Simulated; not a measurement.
# Au4P6, PBE: a self-consistent calculation at fixed positions

Program: an electronic-structure code (development build), plane waves with its own PAW datasets. The cell is strained, with displaced atoms. It was generated, and needn't be a real material.

## Input

Lengths are in Å, energies in eV and positions fractional. Keys for the starting density, mixing and convergence are left out.

```yaml
crystal:
  lattice:
    - [5.717557, -0.075255, -0.077774]
    - [2.951445, -7.398117, -0.004822]
    - [1.496826, 0.002001, -4.445348]
  atoms:
    - { symbol: Au, position: [0.06262, 0.795274, 0.062324] }
    - { symbol: Au, position: [0.89973, 0.199959, 0.017841] }
    - { symbol: Au, position: [0.509555, 0.549792, 0.515903] }
    - { symbol: Au, position: [0.983579, 0.52474, 0.497359] }
    - { symbol: P, position: [0.671906, 0.014673, 0.529564] }
    - { symbol: P, position: [0.348661, 0.962687, 0.457229] }
    - { symbol: P, position: [0.543306, 0.253181, 0.825817] }
    - { symbol: P, position: [0.242888, 0.239774, 0.134465] }
    - { symbol: P, position: [0.466587, 0.751015, 0.165107] }
    - { symbol: P, position: [0.793258, 0.741825, 0.812026] }
kpoints:
  mp_grid: { grid: [4, 3, 4], shift: [0.5, 0.0, 0.5] }
magnetization:
  spin_polarized: false
scf:
  occupations: { method: fermi_dirac }
  lower_state_search: "off"
hamiltonian:
  pseudopotentials: { kind: paw }
  xc: pbe
basis:
  ecutwfc: 420
```

## Result

- Free energy: -57129.3661 eV per cell, -5712.9366 eV per atom (its zero depends on the PAW datasets)
- Energy extrapolated to zero smearing: -57129.3555 eV per cell
- Valence electrons: 106
- k-points at the start of the run: 24
- Spin: not polarised

Electrons near each atom are the smooth valence density's integral over a sphere (radii in Å: Au 1.40, P 1.39). The spheres may overlap, only waves up to 11 Å⁻¹ are summed, and the values aren't ionic charges.

| Atom | Electrons |
|---|---|
| Au 1 | 17.94 |
| Au 2 | 17.94 |
| Au 3 | 18.04 |
| Au 4 | 18.09 |
| P 5 | 4.73 |
| P 6 | 4.81 |
| P 7 | 5.24 |
| P 8 | 5.11 |
| P 9 | 5.58 |
| P 10 | 5.41 |

Long-wave Fourier components of the smooth valence density, as the integral over the cell of the density times exp(-iG·r), in electrons:

| h k l | d, Å | Re | Im |
|---|---|---|---|
| 0 1 0 | 7.358 | -15.2 | 8.76 |
| 1 1 0 | 5.109 | 14.0 | -1.64 |
| 1 0 0 | 5.019 | 18.2 | 6.07 |
| 0 0 1 | 4.424 | -0.88 | -5.81 |
| 1 1 1 | 4.020 | 17.9 | 2.97 |
| 1 0 1 | 3.995 | 16.3 | -7.15 |
| 0 1 -1 | 3.808 | 26.2 | -4.68 |
| 0 1 1 | 3.775 | 33.3 | -11.7 |
| 1 2 0 | 3.679 | -6.32 | 3.66 |
| 0 2 0 | 3.679 | -3.75 | -12.6 |
| 1 -1 0 | 3.580 | -5.10 | -1.07 |
| 1 2 1 | 3.194 | -5.49 | -5.05 |
| 1 -1 1 | 3.157 | -1.54 | 2.52 |
| 1 1 -1 | 2.924 | 17.4 | 7.74 |

This state isn't known to be the ground state.
